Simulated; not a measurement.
# HfF6Rb2P, r2SCAN: a self-consistent calculation at fixed positions

Program: an electronic-structure code (development build), plane waves with its own PAW datasets. The cell is a crystal's, with a point defect. It was generated, and needn't be a real material.

## Input

Lengths are in Å, energies in eV and positions fractional. Keys for the starting density, mixing and convergence are left out.

```yaml
crystal:
  lattice:
    - [6.360082, -0.010514, -0.000394]
    - [-3.189146, 5.510869, -0.015372]
    - [-0.000309, -0.014112, 5.004678]
  atoms:
    - { symbol: Hf, position: [0.004874, 0.006087, 0.011172] }
    - { symbol: F, position: [0.158693, 0.827734, 0.215356] }
    - { symbol: F, position: [0.160311, 0.342979, 0.212693] }
    - { symbol: F, position: [0.665724, 0.843416, 0.200257] }
    - { symbol: F, position: [0.857266, 0.194352, 0.803839] }
    - { symbol: F, position: [0.357372, 0.164339, 0.787707] }
    - { symbol: F, position: [0.830746, 0.664963, 0.784699] }
    - { symbol: Rb, position: [0.354261, 0.675891, 0.684348] }
    - { symbol: Rb, position: [0.663097, 0.334083, 0.304536] }
    - { symbol: P, position: [0.899355, 0.965352, 0.480175] }
kpoints:
  mp_grid: { grid: [4, 3, 4], shift: [0.0, 0.0, 0.0] }
magnetization:
  spin_polarized: false
scf:
  occupations: { method: tetrahedron }
  lower_state_search: "off"
hamiltonian:
  pseudopotentials: { kind: paw }
  xc: r2scan
total_charge: -1
basis:
  ecutwfc: 500
```

## Result

- Free energy: -27906.8192 eV per cell, -2790.6819 eV per atom (its zero depends on the PAW datasets)
- Valence electrons: 92
- k-points at the start of the run: 26
- Spin: not polarised

Electrons near each atom are the smooth valence density's integral over a sphere (radii in Å: Hf 1.40, F 0.96, Rb 1.40, P 1.39). The spheres may overlap, only waves up to 11 Å⁻¹ are summed, and the values aren't ionic charges.

| Atom | Electrons |
|---|---|
| Hf 1 | 24.25 |
| F 2 | 6.75 |
| F 3 | 6.75 |
| F 4 | 6.80 |
| F 5 | 6.76 |
| F 6 | 6.72 |
| F 7 | 6.75 |
| Rb 8 | 7.48 |
| Rb 9 | 7.48 |
| P 10 | 4.88 |

Long-wave Fourier components of the smooth valence density, as its integral over the cell times exp(-iG·r), in electrons:

| h k l | d, Å | Re | Im |
|---|---|---|---|
| 1 -1 0 | 5.515 | 24.2 | 1.70 |
| 0 1 0 | 5.505 | 24.9 | -0.30 |
| 1 0 0 | 5.500 | 24.8 | 2.28 |
| 0 0 1 | 5.005 | 23.4 | -2.14 |
| 0 1 -1 | 3.714 | 18.3 | -0.02 |
| 1 -1 1 | 3.711 | 22.2 | -1.61 |
| 1 0 -1 | 3.707 | 22.9 | 1.76 |
| 1 -1 -1 | 3.701 | 16.9 | 1.17 |
| 1 0 1 | 3.696 | 18.9 | -3.95 |
| 0 1 1 | 3.693 | 22.0 | -4.22 |
| 1 -2 0 | 3.183 | 17.5 | -0.87 |
| 2 -1 0 | 3.180 | 16.9 | 3.30 |
| 1 1 0 | 3.174 | 16.7 | -0.70 |
| 2 -2 0 | 2.758 | -5.38 | 1.29 |

This state isn't known to be the ground state.
